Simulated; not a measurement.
# Ge2Au2Dy2, PBE: a self-consistent calculation at fixed positions

Program: an electronic-structure code (development build), plane waves with its own PAW datasets. The cell matches entry 1510120 of the Crystallography Open Database, at 1.031 times its volume per atom.

## Input

Lengths are in Å, energies in eV and positions fractional. Keys for the starting density, mixing and convergence are left out.

```yaml
crystal:
  lattice:
    - [4.45652322, 0.0, 0.0]
    - [-2.22826161, 3.85946429, 0.0]
    - [0.0, 0.0, 7.36220465]
  atoms:
    - { symbol: Ge, position: [0.3333, 0.6667, 0.48] }
    - { symbol: Ge, position: [0.6666, 0.3333, 0.98] }
    - { symbol: Au, position: [0.3333, 0.6667, 0.046] }
    - { symbol: Au, position: [0.6666, 0.3333, 0.546] }
    - { symbol: Dy, position: [0.0, 0.0, 0.0] }
    - { symbol: Dy, position: [0.0, 0.0, 0.5] }
kpoints:
  mp_grid: { grid: [5, 5, 3], shift: [0.0, 0.0, 0.5] }
magnetization:
  spin_polarized: true
scf:
  occupations: { method: cold, width: 0.1196 }
hamiltonian:
  pseudopotentials: { kind: paw }
  xc: pbe
basis:
  ecutwfc: 420
```

## Result

- Free energy: -56095.9468 eV per cell, -9349.3245 eV per atom (its zero depends on the PAW datasets)
- Energy extrapolated to zero smearing: -56095.9485 eV per cell
- Valence electrons: 106
- k-points at the start of the run: 24
- Spin: collinear
- Total spin moment of the cell: about 9.7 μB

Electrons near each atom are the smooth valence density's integral over a sphere (radii in Å: Ge 1.40, Au 1.40, Dy 1.40). The spheres may overlap, only waves up to 11 Å⁻¹ are summed, and the values aren't ionic charges. The spin moments are the program's own, from other spheres that don't overlap.

| Atom | Electrons | Spin moment, μB |
|---|---|---|
| Ge 1 | 13.32 | -0.04 |
| Ge 2 | 13.32 | -0.04 |
| Au 3 | 18.26 | 0.00 |
| Au 4 | 18.26 | 0.00 |
| Dy 5 | 18.42 | 4.66 |
| Dy 6 | 18.42 | 4.66 |

Long-wave Fourier components of the smooth valence density, as its integral over the cell times exp(-iG·r), in electrons:

| h k l | d, Å | Re | Im |
|---|---|---|---|
| 0 1 0 | 3.860 | 4.27 | 0.00 |
| 1 0 0 | 3.860 | 4.26 | -0.01 |
| 1 -1 0 | 3.860 | 4.26 | -0.01 |
| 0 0 2 | 3.681 | 72.6 | -9.54 |
| 0 1 1 | 3.418 | 8.62 | 3.73 |
| 0 1 -1 | 3.418 | -8.62 | 3.73 |
| 1 0 1 | 3.418 | -8.62 | -3.73 |
| 1 0 -1 | 3.418 | 8.62 | -3.73 |
| 1 -1 1 | 3.418 | 8.62 | 3.73 |
| 1 -1 -1 | 3.418 | -8.62 | 3.73 |
| 0 1 2 | 2.664 | 5.79 | 3.39 |
| 0 1 -2 | 2.664 | 5.79 | -3.39 |
| 1 0 2 | 2.664 | 5.78 | 3.39 |
| 1 0 -2 | 2.664 | 5.78 | -3.40 |

This state isn't known to be the ground state. An open f shell has many self-consistent states, and a run often ends in a higher one.
